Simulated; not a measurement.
# H6Cs2Be2, r2SCAN: a self-consistent calculation at fixed positions

Program: an electronic-structure code (development build), plane waves with its own PAW datasets. The cell is disordered. It was generated, and needn't be a real material.

## Input

Lengths are in Å, energies in eV and positions fractional. Keys for the starting density, mixing and convergence are left out.

```yaml
crystal:
  lattice:
    - [5.745377, 1.359334, -0.590485]
    - [0.573084, 6.398414, -0.355655]
    - [0.928137, -0.31772, 6.344125]
  atoms:
    - { symbol: H, position: [0.920675, 0.863863, 0.69265] }
    - { symbol: H, position: [0.630471, 0.378357, 0.227028] }
    - { symbol: Cs, position: [0.578974, 0.529034, 0.785776] }
    - { symbol: Cs, position: [0.088459, 0.502081, 0.283694] }
    - { symbol: H, position: [0.147773, 0.0297, 0.525537] }
    - { symbol: H, position: [0.795895, 0.023702, 0.898178] }
    - { symbol: H, position: [0.569581, 0.173562, 0.083063] }
    - { symbol: H, position: [0.695554, 0.864673, 0.097168] }
    - { symbol: Be, position: [0.844856, 0.073503, 0.282085] }
    - { symbol: Be, position: [0.351395, 0.928907, 0.213172] }
kpoints:
  mp_grid: { grid: [3, 3, 3], shift: [0.0, 0.5, 0.5] }
magnetization:
  spin_polarized: false
scf:
  occupations: { method: fermi_dirac, width: 0.1154 }
  lower_state_search: "off"
hamiltonian:
  pseudopotentials: { kind: paw }
  xc: r2scan
basis:
  ecutwfc: 500
```

## Result

- Free energy: -11644.8655 eV per cell, -1164.4866 eV per atom (its zero depends on the PAW datasets)
- Energy extrapolated to zero smearing: -11644.8172 eV per cell
- Valence electrons: 28
- k-points at the start of the run: 14
- Spin: not polarised

Electrons near each atom are the smooth valence density's integral over a sphere (radii in Å: H 0.66, Cs 1.40, Be 1.31). The spheres may overlap, only waves up to 11 Å⁻¹ are summed, and the values aren't ionic charges.

| Atom | Electrons |
|---|---|
| H 1 | 0.51 |
| H 2 | 0.55 |
| Cs 3 | 6.67 |
| Cs 4 | 6.69 |
| H 5 | 0.52 |
| H 6 | 0.46 |
| H 7 | 0.54 |
| H 8 | 0.53 |
| Be 9 | 1.09 |
| Be 10 | 1.12 |

Long-wave Fourier components of the smooth valence density, as its integral over the cell times exp(-iG·r), in electrons:

| h k l | d, Å | Re | Im |
|---|---|---|---|
| 0 0 1 | 6.380 | 1.39 | -3.24 |
| 0 1 0 | 6.062 | -7.44 | 0.94 |
| 1 0 0 | 5.611 | -0.34 | 2.18 |
| 1 1 0 | 5.004 | 1.52 | 0.83 |
| 0 1 -1 | 4.648 | 2.42 | 0.29 |
| 1 0 1 | 4.351 | -8.25 | -3.55 |
| 0 1 1 | 4.178 | -1.48 | -0.04 |
| 1 0 -1 | 4.088 | 0.55 | 8.93 |
| 1 1 -1 | 3.999 | -3.47 | -6.22 |
| 1 1 1 | 3.878 | 4.86 | 7.17 |
| 1 -1 0 | 3.580 | 1.27 | 0.21 |
| 1 -1 1 | 3.269 | 2.70 | 7.71 |
| 0 0 2 | 3.190 | -6.78 | 1.09 |
| 1 2 0 | 3.123 | 0.66 | 0.11 |

This state isn't known to be the ground state.
